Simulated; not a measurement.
# Te2La2, PBE: a self-consistent calculation at fixed positions

Program: an electronic-structure code (development build), plane waves with its own PAW datasets. The cell is strained, with displaced atoms. It was generated, and needn't be a real material.

## Input

Lengths are in Å, energies in eV and positions fractional. Keys for the starting density, mixing and convergence are left out.

```yaml
crystal:
  lattice:
    - [-6.294219, 3.140545, 3.037576]
    - [3.170032, -0.02659, 3.110011]
    - [3.13492, 3.107643, 0.008522]
  atoms:
    - { symbol: Te, position: [0.223289, 0.754228, 0.747405] }
    - { symbol: Te, position: [0.719312, 0.283352, 0.195224] }
    - { symbol: La, position: [0.999656, 0.981544, 0.032809] }
    - { symbol: La, position: [0.513257, 0.48271, 0.520379] }
kpoints:
  mp_grid: { grid: [3, 5, 5], shift: [0.5, 0.5, 0.5] }
magnetization:
  spin_polarized: false
scf:
  occupations: { method: fermi_dirac }
  lower_state_search: "off"
hamiltonian:
  pseudopotentials: { kind: paw }
  xc: pbe
basis:
  ecutwfc: 420
```

## Result

- Free energy: -26465.1849 eV per cell, -6616.2962 eV per atom (its zero depends on the PAW datasets)
- Energy extrapolated to zero smearing: -26465.1383 eV per cell
- Valence electrons: 54
- k-points at the start of the run: 38
- Spin: not polarised

Electrons near each atom are the smooth valence density's integral over a sphere (radii in Å: Te 1.40, La 1.40). The spheres may overlap, only waves up to 11 Å⁻¹ are summed, and the values aren't ionic charges.

| Atom | Electrons |
|---|---|
| Te 1 | 14.34 |
| Te 2 | 14.41 |
| La 3 | 8.32 |
| La 4 | 8.36 |

Long-wave Fourier components of the smooth valence density, as its integral over the cell times exp(-iG·r), in electrons:

| h k l | d, Å | Re | Im |
|---|---|---|---|
| 1 0 0 | 7.179 | -0.32 | 0.71 |
| 1 -1 -1 | 3.790 | -1.36 | 0.74 |
| 0 1 0 | 3.760 | -2.05 | 0.29 |
| 0 0 1 | 3.759 | 3.52 | 0.24 |
| 1 -1 0 | 3.639 | -10.3 | -8.08 |
| 0 1 1 | 3.598 | -11.2 | -1.93 |
| 2 0 0 | 3.590 | -9.89 | -8.55 |
| 1 0 -1 | 3.585 | -11.1 | 1.33 |
| 2 -1 -1 | 3.150 | 27.3 | 5.53 |
| 1 0 1 | 3.122 | 26.2 | 4.99 |
| 1 1 0 | 3.090 | 27.5 | 1.80 |
| 2 -1 0 | 2.898 | 2.01 | 1.59 |
| 2 0 -1 | 2.844 | -2.54 | 0.45 |
| 1 1 1 | 2.844 | 1.49 | 0.42 |

This state isn't known to be the ground state.
